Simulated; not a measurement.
# Pb2Bi2Cl2O4SrCd2Sb2, a composed functional: a self-consistent calculation at fixed positions

Program: an electronic-structure code (development build), plane waves with its own PAW datasets. The cell is a stack of two films. It was generated, and needn't be a real material.

## Input

Lengths are in Å, energies in eV and positions fractional. Keys for the starting density, mixing and convergence are left out.

```yaml
crystal:
  lattice:
    - [5.132365, 0.02847, -0.006428]
    - [1.441588, 8.388402, 0.00992]
    - [-0.011334, 0.013153, 8.856576]
  atoms:
    - { symbol: Pb, position: [0.962288, 0.366204, 0.06511] }
    - { symbol: Pb, position: [0.188582, 0.881934, 0.053014] }
    - { symbol: Bi, position: [0.588737, 0.141041, 0.292096] }
    - { symbol: Bi, position: [0.362269, 0.551328, 0.350479] }
    - { symbol: Cl, position: [0.157637, 0.94661, 0.452552] }
    - { symbol: Cl, position: [0.768645, 0.728305, 0.201828] }
    - { symbol: O, position: [0.217856, 0.344071, 0.322248] }
    - { symbol: O, position: [0.831945, 0.1232, 0.083439] }
    - { symbol: O, position: [0.715538, 0.343039, 0.31838] }
    - { symbol: O, position: [0.323882, 0.112983, 0.068258] }
    - { symbol: Sr, position: [0.73536, 0.718302, 0.866474] }
    - { symbol: Cd, position: [0.727503, 0.367405, 0.606821] }
    - { symbol: Cd, position: [0.218674, 0.095085, 0.734555] }
    - { symbol: Sb, position: [0.72056, 0.980192, 0.599757] }
    - { symbol: Sb, position: [0.246364, 0.482303, 0.733961] }
kpoints:
  mp_grid: { grid: [4, 2, 2], shift: [0.5, 0.5, 0.5] }
magnetization:
  spin_polarized: false
scf:
  occupations: { method: fermi_dirac }
  lower_state_search: "off"
hamiltonian:
  pseudopotentials: { kind: paw }
  xc: { exchange: r2scan, correlation: pbe }
basis:
  ecutwfc: 500
```

## Result

- Free energy: -86183.8550 eV per cell, -5745.5903 eV per atom (its zero depends on the PAW datasets)
- Energy extrapolated to zero smearing: -86183.7659 eV per cell
- Valence electrons: 176
- k-points at the start of the run: 8
- Spin: not polarised

Electrons near each atom are the smooth valence density's integral over a sphere (radii in Å: Pb 1.40, Bi 1.40, Cl 1.28, O 0.95, Sr 1.40, Cd 1.40, Sb 1.40). The spheres may overlap, only waves up to 11 Å⁻¹ are summed, and the values aren't ionic charges.

| Atom | Electrons |
|---|---|
| Pb 1 | 11.80 |
| Pb 2 | 11.90 |
| Bi 3 | 12.88 |
| Bi 4 | 12.73 |
| Cl 5 | 6.26 |
| Cl 6 | 6.24 |
| O 7 | 5.66 |
| O 8 | 5.59 |
| O 9 | 5.74 |
| O 10 | 5.56 |
| Sr 11 | 8.01 |
| Cd 12 | 18.59 |
| Cd 13 | 18.60 |
| Sb 14 | 13.08 |
| Sb 15 | 13.08 |

Long-wave Fourier components of the smooth valence density, as its integral over the cell times exp(-iG·r), in electrons:

| h k l | d, Å | Re | Im |
|---|---|---|---|
| 0 0 1 | 8.857 | -10.2 | 1.78 |
| 0 1 0 | 8.380 | 5.29 | -32.1 |
| 0 1 1 | 6.096 | 8.47 | 15.9 |
| 0 1 -1 | 6.078 | 8.13 | 7.96 |
| 1 0 0 | 5.053 | -0.45 | -2.52 |
| 1 1 0 | 4.707 | 7.15 | -4.31 |
| 0 0 2 | 4.428 | -19.0 | -24.2 |
| 1 0 -1 | 4.395 | 12.7 | -20.3 |
| 1 0 1 | 4.383 | 25.9 | -4.71 |
| 0 2 0 | 4.190 | 22.1 | 7.58 |
| 1 1 -1 | 4.158 | -29.2 | -7.98 |
| 1 1 1 | 4.154 | -4.29 | -27.3 |
| 1 -1 0 | 4.027 | -3.82 | -5.37 |
| 0 1 2 | 3.920 | -5.41 | -2.94 |

This state isn't known to be the ground state.
